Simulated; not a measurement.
# La4O12V4, PBE +U: a self-consistent calculation at fixed positions

Program: an electronic-structure code (development build), plane waves with its own PAW datasets. The cell is a known structure type with other elements put in, at an estimated volume. It was generated, and needn't be a real material.

## Input

Lengths are in Å, energies in eV and positions fractional. Keys for the starting density, mixing and convergence are left out.

```yaml
crystal:
  lattice:
    - [2.76577679, 1.59681956, 4.45477531]
    - [-5.53155358, 3.19363912, 8.90955062]
    - [0.0, -3.19363912, 4.45477531]
  atoms:
    - { symbol: La, position: [0.25, 0.125, 0.25] }
    - { symbol: La, position: [0.25, 0.625, 0.25] }
    - { symbol: La, position: [0.75, 0.375, 0.75] }
    - { symbol: La, position: [0.75, 0.875, 0.75] }
    - { symbol: O, position: [0.7052, 0.3974, 0.25] }
    - { symbol: O, position: [0.7052, 0.8974, 0.25] }
    - { symbol: O, position: [0.25, 0.3526, 0.7948] }
    - { symbol: O, position: [0.25, 0.8526, 0.7948] }
    - { symbol: O, position: [0.7948, 0.125, 0.7052] }
    - { symbol: O, position: [0.7948, 0.625, 0.7052] }
    - { symbol: O, position: [0.2948, 0.1026, 0.75] }
    - { symbol: O, position: [0.2948, 0.6026, 0.75] }
    - { symbol: O, position: [0.75, 0.1474, 0.2052] }
    - { symbol: O, position: [0.75, 0.6474, 0.2052] }
    - { symbol: O, position: [0.2052, 0.375, 0.2948] }
    - { symbol: O, position: [0.2052, 0.875, 0.2948] }
    - { symbol: V, position: [0.0, 0.0, 0.0] }
    - { symbol: V, position: [0.0, 0.5, 0.0] }
    - { symbol: V, position: [0.5, 0.25, 0.5] }
    - { symbol: V, position: [0.5, 0.75, 0.5] }
kpoints:
  mp_grid: { grid: [4, 2, 4], shift: [0.5, 0.0, 0.5] }
magnetization:
  spin_polarized: true
scf:
  occupations: { method: methfessel_paxton, width: 0.136 }
hamiltonian:
  pseudopotentials: { kind: paw }
  xc: pbe
  hubbard: { projectors: atomic, sites: [{ species: V, l: d, u_eff: 1.37 }] }
basis:
  ecutwfc: 420
```

## Result

- Free energy: -43481.7921 eV per cell, -2174.0896 eV per atom (its zero depends on the PAW datasets)
- Energy extrapolated to zero smearing: -43481.7965 eV per cell
- Valence electrons: 168
- k-points at the start of the run: 16 (the crystal's symmetry wasn't imposed)
- Spin: collinear
- Total spin moment of the cell: about 0.0 μB

Electrons near each atom are the smooth valence density's integral over a sphere (radii in Å: La 1.40, O 0.95, V 1.40). The spheres may overlap, only waves up to 11 Å⁻¹ are summed, and the values aren't ionic charges. The spin moments are the program's own, from other spheres that don't overlap.

| Atom | Electrons | Spin moment, μB |
|---|---|---|
| La 1 | 8.18 | 0.00 |
| La 2 | 8.18 | 0.00 |
| La 3 | 8.17 | 0.03 |
| La 4 | 8.17 | -0.03 |
| O 5 | 5.75 | 0.00 |
| O 6 | 5.75 | 0.00 |
| O 7 | 5.75 | 0.00 |
| O 8 | 5.75 | 0.00 |
| O 9 | 5.75 | 0.00 |
| O 10 | 5.75 | 0.00 |
| O 11 | 5.75 | -0.01 |
| O 12 | 5.75 | 0.01 |
| O 13 | 5.75 | 0.01 |
| O 14 | 5.75 | -0.01 |
| O 15 | 5.75 | -0.01 |
| O 16 | 5.75 | 0.01 |
| V 17 | 13.28 | -1.34 |
| V 18 | 13.28 | 1.34 |
| V 19 | 13.28 | 1.34 |
| V 20 | 13.28 | -1.34 |

Long-wave Fourier components of the smooth valence density, as the integral over the cell of the density times exp(-iG·r), in electrons:

| h k l | d, Å | Re | Im |
|---|---|---|---|
| 1 0 0 | 4.510 | -0.03 | 0.00 |
| 0 0 1 | 4.510 | 0.03 | 0.00 |
| 1 0 1 | 3.893 | 34.5 | 0.00 |
| 0 2 1 | 3.893 | 34.5 | 0.00 |
| 1 2 0 | 3.893 | 34.5 | 0.00 |
| 1 -2 0 | 2.766 | 26.8 | 0.00 |
| 0 2 -1 | 2.766 | 26.8 | 0.00 |
| 1 0 -1 | 2.766 | 26.8 | 0.00 |
| 2 2 1 | 2.740 | 28.9 | 0.00 |
| 1 4 1 | 2.740 | 29.0 | 0.00 |
| 1 2 2 | 2.740 | 28.9 | 0.00 |
| 2 0 1 | 2.350 | -16.4 | -0.01 |
| 0 4 1 | 2.350 | 16.2 | 0.00 |
| 0 2 2 | 2.350 | -16.0 | 0.00 |

This state isn't known to be the ground state.
